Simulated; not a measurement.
# S4Sr2, HSE06: a self-consistent calculation at fixed positions

Program: an electronic-structure code (development build), plane waves with its own PAW datasets. The cell is strained, with displaced atoms. It was generated, and needn't be a real material.

## Input

Lengths are in Å, energies in eV and positions fractional. Keys for the starting density, mixing and convergence are left out.

```yaml
crystal:
  lattice:
    - [-2.971793, 3.005227, 3.672638]
    - [3.071492, -3.177909, 3.890621]
    - [2.924965, 3.131082, -3.810833]
  atoms:
    - { symbol: S, position: [0.63022, 0.134708, 0.762026] }
    - { symbol: S, position: [0.128069, 0.350765, 0.494791] }
    - { symbol: S, position: [0.371834, 0.851869, 0.24989] }
    - { symbol: S, position: [0.897367, 0.610227, 0.503032] }
    - { symbol: Sr, position: [0.224119, 0.210085, 0.967431] }
    - { symbol: Sr, position: [0.745543, 0.737706, 0.97796] }
kpoints:
  mp_grid: { grid: [2, 2, 3], shift: [0, 0, 0] }
magnetization:
  spin_polarized: false
scf:
  occupations: { method: gaussian, width: 0.0448 }
hamiltonian:
  pseudopotentials: { kind: paw }
  xc: hse06
basis:
  ecutwfc: 420
```

## Result

The hybrid ran on the mesh above. Its free energy and density were then corrected to a 4×4×4 mesh, by adding the change that a PBE run showed between the two meshes.

- Free energy: -10712.4961 eV per cell, -1785.4160 eV per atom (its zero depends on the PAW datasets)
- Valence electrons: 44
- k-points at the start of the run: 8
- Spin: not polarised

Electrons near each atom are the smooth valence density's integral over a sphere (radii in Å: S 1.32, Sr 1.40). The spheres may overlap, only waves up to 11 Å⁻¹ are summed, and the values aren't ionic charges.

| Atom | Electrons |
|---|---|
| S 1 | 5.39 |
| S 2 | 5.43 |
| S 3 | 5.35 |
| S 4 | 5.42 |
| Sr 5 | 8.05 |
| Sr 6 | 8.04 |

Long-wave Fourier components of the smooth valence density, as the integral over the cell of the density times exp(-iG·r), in electrons:

| h k l | d, Å | Re | Im |
|---|---|---|---|
| 0 1 -1 | 4.869 | 0.31 | 0.19 |
| 0 1 0 | 4.756 | 0.74 | -0.30 |
| 1 0 0 | 4.659 | 1.41 | -0.40 |
| 1 0 -1 | 4.638 | 0.22 | 0.69 |
| 1 -1 0 | 4.318 | 4.68 | -0.48 |
| 0 0 1 | 4.255 | 5.04 | 2.12 |
| 1 1 -1 | 3.778 | 2.66 | -0.24 |
| 1 -1 1 | 3.066 | 9.89 | 0.93 |
| 1 -1 -1 | 2.997 | 8.25 | -2.19 |
| 0 2 -1 | 2.917 | -13.2 | -1.91 |
| 1 1 -2 | 2.843 | -13.4 | 0.55 |
| 1 1 0 | 2.807 | -11.9 | -2.30 |
| 2 0 -1 | 2.775 | -13.0 | -0.19 |
| 1 -2 1 | 2.625 | 6.59 | -1.41 |

This state isn't known to be the ground state.
